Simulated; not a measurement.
# H2Cl2, PBE: a self-consistent calculation at fixed positions

Program: an electronic-structure code (development build), plane waves with its own PAW datasets. The cell is a known structure type with other elements put in, at an estimated volume. It was generated, and needn't be a real material.

## Input

Lengths are in Å, energies in eV and positions fractional. Keys for the starting density, mixing and convergence are left out.

```yaml
crystal:
  lattice:
    - [-2.615505, 0.0, 2.942444]
    - [0.0, -5.398326, 0.0]
    - [2.615505, 0.0, 2.942444]
  atoms:
    - { symbol: H, position: [0.925, 0.821, 0.075] }
    - { symbol: H, position: [0.075, 0.321, 0.925] }
    - { symbol: Cl, position: [0.75, 0.0, 0.25] }
    - { symbol: Cl, position: [0.25, 0.5, 0.75] }
kpoints:
  mp_grid: { grid: [5, 4, 5], shift: [0.0, 0.5, 0.0] }
magnetization:
  spin_polarized: false
scf:
  occupations: { method: methfessel_paxton, width: 0.0361 }
  lower_state_search: "off"
hamiltonian:
  pseudopotentials: { kind: paw }
  xc: pbe
basis:
  ecutwfc: 420
```

## Result

- Free energy: -2192.7081 eV per cell, -548.1770 eV per atom (its zero depends on the PAW datasets)
- Energy extrapolated to zero smearing: -2192.7081 eV per cell
- Valence electrons: 16
- k-points at the start of the run: 18
- Spin: not polarised

Electrons near each atom are the smooth valence density's integral over a sphere (radii in Å: H 0.66, Cl 1.28). The spheres may overlap, only waves up to 11 Å⁻¹ are summed, and the values aren't ionic charges.

| Atom | Electrons |
|---|---|
| H 1 | 0.71 |
| H 2 | 0.71 |
| Cl 3 | 6.30 |
| Cl 4 | 6.30 |

Long-wave Fourier components of the smooth valence density, as its integral over the cell times exp(-iG·r), in electrons:

| h k l | d, Å | Re | Im |
|---|---|---|---|
| 0 0 1 | 3.910 | 1.20 | 0.00 |
| 1 0 0 | 3.910 | 1.20 | 0.00 |
| 0 1 1 | 3.167 | 0.52 | -7.74 |
| 0 1 -1 | 3.167 | -0.52 | 7.74 |
| 1 1 0 | 3.167 | -0.52 | 7.74 |
| 1 -1 0 | 3.167 | 0.52 | 7.74 |
| 1 0 1 | 2.942 | 7.64 | 0.00 |
| 0 2 0 | 2.699 | 5.42 | 0.90 |
| 1 0 -1 | 2.615 | -5.11 | 0.00 |
| 1 1 -1 | 2.354 | -0.48 | 0.44 |
| 1 -1 -1 | 2.354 | 0.48 | 0.44 |
| 0 2 1 | 2.221 | -0.39 | 0.44 |
| 0 2 -1 | 2.221 | -0.39 | 0.44 |
| 1 2 0 | 2.221 | -0.39 | 0.44 |

This state isn't known to be the ground state.
